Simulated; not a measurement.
# Ba4Ge2Ga2N2, PBE: a self-consistent calculation at fixed positions

Program: an electronic-structure code (development build), plane waves with its own PAW datasets. The cell is strained, with displaced atoms. It was generated, and needn't be a real material.

## Input

Lengths are in Å, energies in eV and positions fractional. Keys for the starting density, mixing and convergence are left out.

```yaml
crystal:
  lattice:
    - [7.205735, 0.003888, 0.015972]
    - [0.002258, 4.193019, 0.0081]
    - [-2.974952, 0.01534, 8.727442]
  atoms:
    - { symbol: Ba, position: [0.807962, 0.233601, 0.012961] }
    - { symbol: Ba, position: [0.203522, 0.818043, 0.963725] }
    - { symbol: Ba, position: [0.82009, 0.25336, 0.621659] }
    - { symbol: Ba, position: [0.186156, 0.750468, 0.387048] }
    - { symbol: Ge, position: [0.342553, 0.216603, 0.698296] }
    - { symbol: Ge, position: [0.662399, 0.730971, 0.293471] }
    - { symbol: Ga, position: [0.474067, 0.239314, 0.242922] }
    - { symbol: Ga, position: [0.489296, 0.730852, 0.729377] }
    - { symbol: "N", position: [0.195224, 0.298106, 0.1772] }
    - { symbol: "N", position: [0.820101, 0.721599, 0.823492] }
kpoints:
  mp_grid: { grid: [3, 4, 2], shift: [0.5, 0.0, 0.5] }
magnetization:
  spin_polarized: false
scf:
  occupations: { method: fermi_dirac }
  lower_state_search: "off"
hamiltonian:
  pseudopotentials: { kind: paw }
  xc: pbe
basis:
  ecutwfc: 420
```

## Result

- Free energy: -40726.9376 eV per cell, -4072.6938 eV per atom (its zero depends on the PAW datasets)
- Energy extrapolated to zero smearing: -40726.9152 eV per cell
- Valence electrons: 104
- k-points at the start of the run: 12
- Spin: not polarised

Electrons near each atom are the smooth valence density's integral over a sphere (radii in Å: Ba 1.40, Ge 1.40, Ga 1.40, N 1.02). The spheres may overlap, only waves up to 11 Å⁻¹ are summed, and the values aren't ionic charges.

| Atom | Electrons |
|---|---|
| Ba 1 | 7.43 |
| Ba 2 | 7.44 |
| Ba 3 | 7.38 |
| Ba 4 | 7.39 |
| Ge 5 | 13.14 |
| Ge 6 | 12.96 |
| Ga 7 | 12.38 |
| Ga 8 | 12.21 |
| N 9 | 4.71 |
| N 10 | 4.65 |

Long-wave Fourier components of the smooth valence density, as its integral over the cell times exp(-iG·r), in electrons:

| h k l | d, Å | Re | Im |
|---|---|---|---|
| 0 0 1 | 8.734 | -0.33 | 1.26 |
| 1 0 0 | 6.825 | -22.5 | -2.94 |
| 1 0 -1 | 6.479 | 2.44 | 0.06 |
| 1 0 1 | 4.697 | 11.5 | 1.29 |
| 1 0 -2 | 4.369 | 37.1 | -3.25 |
| 0 0 2 | 4.367 | -33.5 | -3.13 |
| 0 1 0 | 4.193 | 1.18 | -0.19 |
| 0 1 1 | 3.786 | 0.14 | 0.46 |
| 0 1 -1 | 3.774 | 2.81 | -4.22 |
| 2 0 -1 | 3.593 | 22.3 | -0.75 |
| 1 1 0 | 3.576 | -9.48 | -4.05 |
| 1 -1 0 | 3.569 | 9.40 | -3.93 |
| 1 -1 -1 | 3.521 | 1.94 | 1.82 |
| 1 1 -1 | 3.519 | -6.33 | -2.51 |

This state isn't known to be the ground state.
